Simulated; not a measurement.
# Cs2Co2Br6, PBE: a self-consistent calculation at fixed positions

Program: an electronic-structure code (development build), plane waves with its own PAW datasets. The cell is a known structure type with other elements put in, then strained and with its atoms displaced. It was generated, and needn't be a real material.

## Input

Lengths are in Å, energies in eV and positions fractional. Keys for the starting density, mixing and convergence are left out.

```yaml
crystal:
  lattice:
    - [7.643443, 0.147666, 0.01804]
    - [-3.693839, 6.324075, 0.082476]
    - [0.015108, 0.08848, 6.25792]
  atoms:
    - { symbol: Cs, position: [0.333666, 0.661658, 0.74974] }
    - { symbol: Cs, position: [0.659591, 0.333075, 0.254574] }
    - { symbol: Co, position: [0.999383, 0.992221, 0.000721] }
    - { symbol: Co, position: [0.997569, 0.997583, 0.49911] }
    - { symbol: Br, position: [0.149919, 0.837506, 0.251333] }
    - { symbol: Br, position: [0.310408, 0.148485, 0.748952] }
    - { symbol: Br, position: [0.152419, 0.304314, 0.256797] }
    - { symbol: Br, position: [0.841491, 0.154669, 0.760319] }
    - { symbol: Br, position: [0.694656, 0.844801, 0.244888] }
    - { symbol: Br, position: [0.840367, 0.684963, 0.74777] }
kpoints:
  mp_grid: { grid: [3, 3, 3], shift: [0.5, 0.0, 0.5] }
magnetization:
  spin_polarized: false
scf:
  occupations: { method: fermi_dirac }
  lower_state_search: "off"
hamiltonian:
  pseudopotentials: { kind: paw }
  xc: pbe
basis:
  ecutwfc: 420
```

## Result

- Free energy: -38301.1453 eV per cell, -3830.1145 eV per atom (its zero depends on the PAW datasets)
- Energy extrapolated to zero smearing: -38300.9615 eV per cell
- Valence electrons: 94
- k-points at the start of the run: 14
- Spin: not polarised

Electrons near each atom are the smooth valence density's integral over a sphere (radii in Å: Cs 1.40, Co 1.39, Br 1.40). The spheres may overlap, only waves up to 11 Å⁻¹ are summed, and the values aren't ionic charges.

| Atom | Electrons |
|---|---|
| Cs 1 | 6.67 |
| Cs 2 | 6.68 |
| Co 3 | 16.36 |
| Co 4 | 16.37 |
| Br 5 | 6.10 |
| Br 6 | 6.08 |
| Br 7 | 6.10 |
| Br 8 | 6.09 |
| Br 9 | 6.10 |
| Br 10 | 6.10 |

Long-wave Fourier components of the smooth valence density, as its integral over the cell times exp(-iG·r), in electrons:

| h k l | d, Å | Re | Im |
|---|---|---|---|
| 1 0 0 | 6.674 | 33.4 | 0.55 |
| 1 -1 0 | 6.447 | 33.7 | -1.06 |
| 0 1 0 | 6.392 | 33.2 | 1.03 |
| 0 0 1 | 6.256 | -0.06 | -0.14 |
| 1 0 1 | 4.606 | 2.31 | -0.21 |
| 0 1 1 | 4.536 | -1.80 | 0.38 |
| 1 0 -1 | 4.523 | -2.20 | 0.79 |
| 1 -1 -1 | 4.514 | 2.30 | 0.42 |
| 1 -1 1 | 4.465 | -2.53 | -0.76 |
| 0 1 -1 | 4.409 | 2.50 | 0.84 |
| 2 -1 0 | 3.820 | 28.6 | 0.15 |
| 1 1 0 | 3.785 | 28.5 | 1.41 |
| 1 -2 0 | 3.661 | 28.0 | -1.53 |
| 2 0 0 | 3.337 | 12.9 | 0.29 |

This state isn't known to be the ground state.
